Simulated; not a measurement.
# Ru2Sb4, HSE06: a self-consistent calculation at fixed positions

Program: an electronic-structure code (development build), plane waves with its own PAW datasets. The cell is strained, with displaced atoms. It was generated, and needn't be a real material.

## Input

Lengths are in Å, energies in eV and positions fractional. Keys for the starting density, mixing and convergence are left out.

```yaml
crystal:
  lattice:
    - [6.036395, -0.027922, -0.015504]
    - [-0.031313, 6.650745, -0.022715]
    - [-0.008282, -0.010819, 3.203688]
  atoms:
    - { symbol: Ru, position: [0.979737, 0.015274, 0.047961], spin: 2.0 }
    - { symbol: Ru, position: [0.465379, 0.511911, 0.464445], spin: 2.0 }
    - { symbol: Sb, position: [0.179694, 0.388342, 0.005985] }
    - { symbol: Sb, position: [0.836745, 0.630495, 0.970546] }
    - { symbol: Sb, position: [0.675533, 0.152049, 0.513526] }
    - { symbol: Sb, position: [0.338698, 0.864812, 0.512122] }
kpoints:
  mp_grid: { grid: [2, 2, 3], shift: [0, 0, 0] }
magnetization:
  spin_polarized: true
scf:
  occupations: { method: methfessel_paxton, width: 0.0213 }
hamiltonian:
  pseudopotentials: { kind: paw }
  xc: hse06
basis:
  ecutwfc: 420
```

## Result

The hybrid ran on the mesh above. Its free energy and density were then corrected to a 3×3×6 mesh, by adding the change that a PBE run showed between the two meshes.

- Free energy: -37716.7441 eV per cell, -6286.1240 eV per atom (its zero depends on the PAW datasets)
- Valence electrons: 92
- k-points at the start of the run: 8
- Spin: collinear, with every site's spin moment under 0.01 μB

Electrons near each atom are the smooth valence density's integral over a sphere (radii in Å: Ru 1.40, Sb 1.40). The spheres may overlap, only waves up to 11 Å⁻¹ are summed, and the values aren't ionic charges.

| Atom | Electrons |
|---|---|
| Ru 1 | 15.16 |
| Ru 2 | 15.45 |
| Sb 3 | 13.41 |
| Sb 4 | 13.17 |
| Sb 5 | 13.25 |
| Sb 6 | 13.21 |

Long-wave Fourier components of the smooth valence density, as its integral over the cell times exp(-iG·r), in electrons:

| h k l | d, Å | Re | Im |
|---|---|---|---|
| 0 1 0 | 6.650 | -2.72 | -0.05 |
| 1 0 0 | 6.036 | -0.21 | -1.33 |
| 1 -1 0 | 4.491 | 7.93 | 6.38 |
| 1 1 0 | 4.449 | 12.2 | 3.80 |
| 0 2 0 | 3.325 | 17.2 | -3.23 |
| 0 0 1 | 3.204 | -0.33 | -2.51 |
| 2 0 0 | 3.018 | -0.79 | 8.44 |
| 1 -2 0 | 2.924 | -27.2 | -2.20 |
| 1 2 0 | 2.901 | 31.4 | -6.36 |
| 0 1 -1 | 2.894 | -3.57 | 0.32 |
| 0 1 1 | 2.878 | -6.28 | -1.02 |
| 1 0 -1 | 2.836 | 35.6 | 2.94 |
| 1 0 1 | 2.824 | 31.8 | 1.51 |
| 2 -1 0 | 2.758 | 22.3 | -2.20 |

This state isn't known to be the ground state.
